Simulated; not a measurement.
# CrF6K2Na, r2SCAN: a self-consistent calculation at fixed positions

Program: an electronic-structure code (development build), plane waves with its own PAW datasets. The cell is strained, with displaced atoms. It was generated, and needn't be a real material.

## Input

Lengths are in Å, energies in eV and positions fractional. Keys for the starting density, mixing and convergence are left out.

```yaml
crystal:
  lattice:
    - [-0.072126, 4.10406, 4.050753]
    - [4.064129, -0.075933, 4.054559]
    - [4.056427, 4.100164, -0.06823]
  atoms:
    - { symbol: Cr, position: [0.995544, 0.015363, 0.018368] }
    - { symbol: F, position: [0.798979, 0.227052, 0.208237] }
    - { symbol: F, position: [0.181191, 0.795042, 0.222206] }
    - { symbol: F, position: [0.241346, 0.762567, 0.783744] }
    - { symbol: F, position: [0.76713, 0.231421, 0.799194] }
    - { symbol: F, position: [0.221758, 0.219579, 0.783501] }
    - { symbol: F, position: [0.775869, 0.804328, 0.168444] }
    - { symbol: K, position: [0.27469, 0.256283, 0.253596] }
    - { symbol: K, position: [0.722842, 0.741212, 0.767929] }
    - { symbol: Na, position: [0.495442, 0.516752, 0.479525] }
kpoints:
  mp_grid: { grid: [4, 4, 4], shift: [0.0, 0.5, 0.5] }
magnetization:
  spin_polarized: true
  magnetic_field: 6.88
scf:
  occupations: { method: fermi_dirac, width: 0.0278 }
hamiltonian:
  pseudopotentials: { kind: paw }
  xc: r2scan
basis:
  ecutwfc: 500
```

## Result

- Free energy: -12826.3452 eV per cell, -1282.6345 eV per atom (its zero depends on the PAW datasets)
- Energy extrapolated to zero smearing: -12826.3452 eV per cell
- Valence electrons: 83
- k-points at the start of the run: 32
- Spin: collinear
- Total spin moment of the cell: about 3.0 μB

Electrons near each atom are the smooth valence density's integral over a sphere (radii in Å: Cr 1.40, F 0.96, K 1.40, Na 1.40). The spheres may overlap, only waves up to 11 Å⁻¹ are summed, and the values aren't ionic charges. The spin moments are the program's own, from other spheres that don't overlap.

| Atom | Electrons | Spin moment, μB |
|---|---|---|
| Cr 1 | 16.81 | 2.04 |
| F 2 | 6.90 | 0.05 |
| F 3 | 6.92 | 0.06 |
| F 4 | 6.76 | 0.01 |
| F 5 | 6.80 | 0.02 |
| F 6 | 6.82 | 0.03 |
| F 7 | 6.82 | 0.03 |
| K 8 | 7.82 | 0.00 |
| K 9 | 7.83 | 0.00 |
| Na 10 | 8.35 | 0.00 |

Long-wave Fourier components of the smooth valence density, as its integral over the cell times exp(-iG·r), in electrons:

| h k l | d, Å | Re | Im |
|---|---|---|---|
| 0 1 0 | 4.776 | 10.5 | -0.70 |
| 1 0 0 | 4.770 | 9.45 | 0.36 |
| 0 0 1 | 4.765 | 15.1 | -1.62 |
| 1 1 1 | 4.660 | 12.8 | -2.44 |
| 1 0 1 | 4.139 | 19.3 | 0.61 |
| 0 1 1 | 4.095 | 18.4 | -2.97 |
| 1 1 0 | 4.086 | 19.4 | -0.92 |
| 1 -1 0 | 2.940 | 16.5 | 2.22 |
| 0 1 -1 | 2.934 | 17.7 | 1.62 |
| 1 0 -1 | 2.916 | 16.6 | 6.74 |
| 1 1 2 | 2.883 | 15.6 | 0.72 |
| 2 1 1 | 2.882 | 15.9 | -5.95 |
| 1 2 1 | 2.870 | 14.8 | -3.77 |
| 1 -1 1 | 2.513 | 0.08 | -1.70 |

This state isn't known to be the ground state.
